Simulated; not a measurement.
# Tl3C2Y2, r2SCAN: a self-consistent calculation at fixed positions

Program: an electronic-structure code (development build), plane waves with its own PAW datasets. The cell is a known structure type with other elements put in, at an estimated volume. It was generated, and needn't be a real material.

## Input

Lengths are in Å, energies in eV and positions fractional. Keys for the starting density, mixing and convergence are left out.

```yaml
crystal:
  lattice:
    - [4.152621, 0.0, 0.0]
    - [2.07631, -8.39366, 0.0]
    - [0.0, 0.0, -4.428243]
  atoms:
    - { symbol: Tl, position: [0.0, 0.0, 0.0] }
    - { symbol: C, position: [0.1048, 0.7904, 0.0] }
    - { symbol: C, position: [0.8952, 0.2096, 0.0] }
    - { symbol: Tl, position: [0.2175, 0.565, 0.0] }
    - { symbol: Tl, position: [0.7825, 0.435, 0.0] }
    - { symbol: "Y", position: [0.36452, 0.27096, 0.5] }
    - { symbol: "Y", position: [0.63548, 0.72904, 0.5] }
kpoints:
  mp_grid: { grid: [5, 2, 4], shift: [0.0, 0.0, 0.5] }
magnetization:
  spin_polarized: false
scf:
  occupations: { method: gaussian, width: 0.0621 }
  lower_state_search: "off"
hamiltonian:
  pseudopotentials: { kind: paw }
  xc: r2scan
basis:
  ecutwfc: 500
```

## Result

- Free energy: -42586.1547 eV per cell, -6083.7364 eV per atom (its zero depends on the PAW datasets)
- Energy extrapolated to zero smearing: -42586.1502 eV per cell
- Valence electrons: 69
- k-points at the start of the run: 12
- Spin: not polarised

Electrons near each atom are the smooth valence density's integral over a sphere (radii in Å: Tl 1.40, C 1.06, Y 1.40). The spheres may overlap, only waves up to 11 Å⁻¹ are summed, and the values aren't ionic charges.

| Atom | Electrons |
|---|---|
| Tl 1 | 12.39 |
| C 2 | 4.19 |
| C 3 | 4.19 |
| Tl 4 | 12.27 |
| Tl 5 | 12.27 |
| Y 6 | 8.71 |
| Y 7 | 8.71 |

Long-wave Fourier components of the smooth valence density, as its integral over the cell times exp(-iG·r), in electrons:

| h k l | d, Å | Re | Im |
|---|---|---|---|
| 0 1 0 | 8.394 | -10.6 | 0.00 |
| 0 0 1 | 4.428 | 20.2 | 0.00 |
| 0 2 0 | 4.197 | 2.69 | 0.00 |
| 1 0 0 | 4.031 | 8.39 | 0.00 |
| 1 1 0 | 4.031 | 8.37 | 0.00 |
| 0 1 1 | 3.917 | -3.96 | 0.00 |
| 0 1 -1 | 3.917 | -3.96 | 0.00 |
| 1 2 0 | 3.335 | 6.40 | 0.00 |
| 1 -1 0 | 3.335 | 6.39 | 0.00 |
| 0 2 1 | 3.046 | 22.3 | 0.00 |
| 0 2 -1 | 3.046 | 22.3 | 0.00 |
| 1 1 1 | 2.981 | 20.2 | 0.00 |
| 1 1 -1 | 2.981 | 20.2 | 0.00 |
| 1 0 1 | 2.981 | 20.1 | 0.00 |

This state isn't known to be the ground state.
